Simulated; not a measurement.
# Rh2Mn6F2Pt3Lu, PBE: a self-consistent calculation at fixed positions

Program: an electronic-structure code (development build), plane waves with its own PAW datasets. The cell is a stack of two films. It was generated, and needn't be a real material.

## Input

Lengths are in Å, energies in eV and positions fractional. Keys for the starting density, mixing and convergence are left out.

```yaml
crystal:
  lattice:
    - [4.107502, -0.100801, -0.062143]
    - [-0.100801, 4.109282, 0.057926]
    - [-0.191051, 0.178088, 11.933004]
  atoms:
    - { symbol: Rh, position: [0.775629, 0.621927, 0.074761] }
    - { symbol: Rh, position: [0.744445, 0.610777, 0.415049] }
    - { symbol: Mn, position: [0.238267, 0.100824, 0.093342] }
    - { symbol: Mn, position: [0.278414, 0.073951, 0.398613] }
    - { symbol: Mn, position: [0.74063, 0.113194, 0.240404] }
    - { symbol: Mn, position: [0.746854, 0.134274, 0.564306] }
    - { symbol: Mn, position: [0.278427, 0.573485, 0.237584] }
    - { symbol: Mn, position: [0.318046, 0.601004, 0.564108] }
    - { symbol: F, position: [0.295842, 0.139729, 0.232459] }
    - { symbol: F, position: [0.259614, 0.167229, 0.562565] }
    - { symbol: Pt, position: [0.486775, 0.239402, 0.749765] }
    - { symbol: Pt, position: [0.430863, 0.707024, 0.926351] }
    - { symbol: Pt, position: [0.009146, 0.717173, 0.744915] }
    - { symbol: Lu, position: [0.990657, 0.176985, 0.89633] }
kpoints:
  mp_grid: { grid: [5, 5, 2], shift: [0.0, 0.0, 0.5] }
magnetization:
  spin_polarized: false
scf:
  occupations: { method: fermi_dirac }
  lower_state_search: "off"
hamiltonian:
  pseudopotentials: { kind: paw }
  xc: pbe
basis:
  ecutwfc: 420
```

## Result

- Free energy: -90104.9978 eV per cell, -6436.0713 eV per atom (its zero depends on the PAW datasets)
- Energy extrapolated to zero smearing: -90104.5788 eV per cell
- Valence electrons: 217
- k-points at the start of the run: 25
- Spin: not polarised

Electrons near each atom are the smooth valence density's integral over a sphere (radii in Å: Rh 1.40, Mn 1.40, F 0.96, Pt 1.40, Lu 1.40). The spheres may overlap, only waves up to 11 Å⁻¹ are summed, and the values aren't ionic charges.

| Atom | Electrons |
|---|---|
| Rh 1 | 16.35 |
| Rh 2 | 16.10 |
| Mn 3 | 15.35 |
| Mn 4 | 14.58 |
| Mn 5 | 14.71 |
| Mn 6 | 14.55 |
| Mn 7 | 14.83 |
| Mn 8 | 14.90 |
| F 9 | 7.02 |
| F 10 | 6.83 |
| Pt 11 | 17.06 |
| Pt 12 | 17.22 |
| Pt 13 | 17.00 |
| Lu 14 | 23.31 |

Long-wave Fourier components of the smooth valence density, as its integral over the cell times exp(-iG·r), in electrons:

| h k l | d, Å | Re | Im |
|---|---|---|---|
| 0 0 1 | 11.925 | 4.81 | 2.82 |
| 0 0 2 | 5.963 | -0.53 | 5.36 |
| 0 1 0 | 4.104 | 7.72 | -14.2 |
| 1 0 0 | 4.102 | -2.11 | -14.6 |
| 0 0 3 | 3.975 | -16.9 | 12.6 |
| 1 0 -1 | 3.916 | 15.0 | -9.68 |
| 0 1 1 | 3.915 | 4.75 | -0.09 |
| 0 1 -1 | 3.848 | 0.41 | 4.09 |
| 1 0 1 | 3.844 | 12.6 | 8.11 |
| 1 0 -2 | 3.428 | 1.86 | -2.62 |
| 0 1 2 | 3.426 | -1.77 | 13.8 |
| 0 1 -2 | 3.338 | -2.48 | 4.44 |
| 1 0 2 | 3.333 | -2.85 | 13.6 |
| 0 0 4 | 2.981 | 2.61 | -0.24 |

This state isn't known to be the ground state.
